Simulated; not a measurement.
# ScSbPNi2, r2SCAN: a self-consistent calculation at fixed positions

Program: an electronic-structure code (development build), plane waves with its own PAW datasets. The cell is a crystal's, with a point defect. It was generated, and needn't be a real material.

## Input

Lengths are in Å, energies in eV and positions fractional. Keys for the starting density, mixing and convergence are left out.

```yaml
crystal:
  lattice:
    - [-0.009148, 3.961136, 0.006032]
    - [4.050381, -0.009148, -0.026818]
    - [2.052799, 1.968755, -4.865253]
  atoms:
    - { symbol: Sc, position: [0.994706, 0.008706, 0.991893] }
    - { symbol: Sb, position: [0.432977, 0.39923, 0.215714] }
    - { symbol: P, position: [0.595696, 0.626915, 0.746238] }
    - { symbol: Ni, position: [0.804807, 0.282844, 0.467889] }
    - { symbol: Ni, position: [0.275243, 0.739407, 0.466041] }
kpoints:
  mp_grid: { grid: [5, 5, 4], shift: [0.0, 0.5, 0.5] }
magnetization:
  spin_polarized: false
scf:
  occupations: { method: fermi_dirac }
  lower_state_search: "off"
hamiltonian:
  pseudopotentials: { kind: paw }
  xc: r2scan
basis:
  ecutwfc: 500
```

## Result

- Free energy: -21091.3423 eV per cell, -4218.2685 eV per atom (its zero depends on the PAW datasets)
- Energy extrapolated to zero smearing: -21091.3161 eV per cell
- Valence electrons: 67
- k-points at the start of the run: 50
- Spin: not polarised

Electrons near each atom are the smooth valence density's integral over a sphere (radii in Å: Sc 1.40, Sb 1.40, P 1.39, Ni 1.38). The spheres may overlap, only waves up to 11 Å⁻¹ are summed, and the values aren't ionic charges.

| Atom | Electrons |
|---|---|
| Sc 1 | 9.43 |
| Sb 2 | 13.81 |
| P 3 | 4.88 |
| Ni 4 | 18.02 |
| Ni 5 | 18.05 |

Long-wave Fourier components of the smooth valence density, as its integral over the cell times exp(-iG·r), in electrons:

| h k l | d, Å | Re | Im |
|---|---|---|---|
| 0 0 1 | 4.854 | -20.5 | -14.5 |
| 0 1 1 | 3.756 | 1.99 | 5.58 |
| 0 1 0 | 3.720 | -6.89 | -4.41 |
| 1 0 0 | 3.671 | -1.50 | -3.20 |
| 1 0 1 | 3.664 | -3.14 | 6.90 |
| 1 -1 0 | 2.838 | -10.4 | 3.91 |
| 1 1 1 | 2.825 | -10.2 | 0.93 |
| 0 1 2 | 2.545 | 6.43 | 4.85 |
| 0 1 -1 | 2.512 | 12.2 | -7.57 |
| 1 0 -1 | 2.510 | 5.49 | -5.60 |
| 1 0 2 | 2.503 | 13.7 | 6.19 |
| 1 -1 -1 | 2.462 | 31.1 | -3.41 |
| 1 1 2 | 2.450 | 27.9 | -3.70 |
| 1 -1 1 | 2.438 | 29.2 | -5.02 |

This state isn't known to be the ground state.
